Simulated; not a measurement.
# Bi4O6, PBE: a self-consistent calculation at fixed positions

Program: an electronic-structure code (development build), plane waves with its own PAW datasets. The cell matches entry 1537009 of the Crystallography Open Database, at 1.028 times its volume per atom.

## Input

Lengths are in Å, energies in eV and positions fractional. Keys for the starting density, mixing and convergence are left out.

```yaml
crystal:
  lattice:
    - [5.500473, 0.0, 0.0]
    - [0.0, 5.500473, 0.0]
    - [0.0, 0.0, 5.500473]
  atoms:
    - { symbol: Bi, position: [0.75, 0.75, 0.75] }
    - { symbol: Bi, position: [0.75, 0.25, 0.25] }
    - { symbol: Bi, position: [0.25, 0.25, 0.75] }
    - { symbol: Bi, position: [0.25, 0.75, 0.25] }
    - { symbol: O, position: [0.0, 0.5, 0.5] }
    - { symbol: O, position: [0.0, 0.5, 0.0] }
    - { symbol: O, position: [0.5, 0.0, 0.5] }
    - { symbol: O, position: [0.0, 0.0, 0.5] }
    - { symbol: O, position: [0.5, 0.0, 0.0] }
    - { symbol: O, position: [0.5, 0.5, 0.0] }
kpoints:
  mp_grid: { grid: [3, 3, 3], shift: [0.5, 0.5, 0.5] }
magnetization:
  spin_polarized: false
scf:
  occupations: { method: fermi_dirac }
  lower_state_search: "off"
hamiltonian:
  pseudopotentials: { kind: paw }
  xc: pbe
basis:
  ecutwfc: 420
```

## Result

- Free energy: -52984.2824 eV per cell, -5298.4282 eV per atom (its zero depends on the PAW datasets)
- Energy extrapolated to zero smearing: -52984.2323 eV per cell
- Valence electrons: 96
- k-points at the start of the run: 4
- Spin: not polarised

Electrons near each atom are the smooth valence density's integral over a sphere (radii in Å: Bi 1.40, O 0.95). The spheres may overlap, only waves up to 11 Å⁻¹ are summed, and the values aren't ionic charges.

| Atom | Electrons |
|---|---|
| Bi 1 | 12.63 |
| Bi 2 | 12.63 |
| Bi 3 | 12.63 |
| Bi 4 | 12.63 |
| O 5 | 5.61 |
| O 6 | 5.61 |
| O 7 | 5.61 |
| O 8 | 5.61 |
| O 9 | 5.61 |
| O 10 | 5.61 |

Long-wave Fourier components of the smooth valence density, as the integral over the cell of the density times exp(-iG·r), in electrons:

| h k l | d, Å | Re | Im |
|---|---|---|---|
| 0 1 1 | 3.889 | -10.5 | 0.00 |
| 0 1 -1 | 3.889 | -10.5 | 0.00 |
| 1 0 1 | 3.889 | -10.5 | 0.00 |
| 1 0 -1 | 3.889 | -10.5 | 0.00 |
| 1 1 0 | 3.889 | -10.5 | 0.00 |
| 1 -1 0 | 3.889 | -10.5 | 0.00 |
| 1 1 1 | 3.176 | 0.00 | -33.3 |
| 1 1 -1 | 3.176 | 0.00 | 33.3 |
| 1 -1 1 | 3.176 | 0.00 | 33.3 |
| 1 -1 -1 | 3.176 | 0.00 | -33.3 |
| 0 0 2 | 2.750 | -3.07 | 0.00 |
| 0 2 0 | 2.750 | -3.07 | 0.00 |
| 2 0 0 | 2.750 | -3.07 | 0.00 |
| 1 1 2 | 2.246 | -6.93 | 0.00 |

This state isn't known to be the ground state.
